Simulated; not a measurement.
# Cs, PBE: a self-consistent calculation at fixed positions

Program: an electronic-structure code (development build), plane waves with its own PAW datasets. The system is an isolated atom, molecule or cluster in a periodic box.

## Input

Lengths are in Å, energies in eV and positions fractional. Keys for the starting density, mixing and convergence are left out.

```yaml
crystal:
  lattice:
    - [6.883904, 0.0, 0.0]
    - [0.0, 5.782723, 0.0]
    - [0.0, 0.0, 8.119306]
  atoms:
    - { symbol: Cs, position: [0.871811, 0.731966, 0.794342] }
kpoints:
  mp_grid: { grid: [1, 1, 1], shift: [0.0, 0.0, 0.0] }
magnetization:
  spin_polarized: false
scf:
  occupations: { method: fermi_dirac }
  lower_state_search: "off"
hamiltonian:
  pseudopotentials: { kind: paw }
  xc: pbe
basis:
  ecutwfc: 420
```

## Result

- Free energy: -5670.9616 eV per cell, -5670.9616 eV per atom (its zero depends on the PAW datasets)
- Energy extrapolated to zero smearing: -5670.8923 eV per cell
- Valence electrons: 9
- k-points at the start of the run: 1
- Spin: not polarised

Electrons near each atom are the smooth valence density's integral over a sphere (radii in Å: Cs 1.40). The spheres may overlap, only waves up to 11 Å⁻¹ are summed, and the values aren't ionic charges.

| Atom | Electrons |
|---|---|
| Cs 1 | 6.65 |

Long-wave Fourier components of the smooth valence density, as its integral over the cell times exp(-iG·r), in electrons:

| h k l | d, Å | Re | Im |
|---|---|---|---|
| 0 0 1 | 8.119 | 2.02 | 7.07 |
| 1 0 0 | 6.884 | 4.72 | 4.91 |
| 0 1 0 | 5.783 | -0.70 | 6.12 |
| 1 0 1 | 5.251 | -2.97 | 5.10 |
| 1 0 -1 | 5.251 | 5.22 | -2.76 |
| 0 1 1 | 4.710 | -5.33 | 0.89 |
| 0 1 -1 | 4.710 | 4.99 | 2.06 |
| 1 1 0 | 4.428 | -4.07 | 3.11 |
| 1 -1 0 | 4.428 | 3.27 | -3.95 |
| 0 0 2 | 4.060 | -4.06 | 2.53 |
| 1 1 1 | 3.887 | -3.61 | -2.69 |
| 1 1 -1 | 3.887 | 1.64 | 4.19 |
| 1 -1 1 | 3.887 | 4.12 | 1.81 |
| 1 -1 -1 | 3.887 | -2.54 | -3.72 |

This state isn't known to be the ground state.
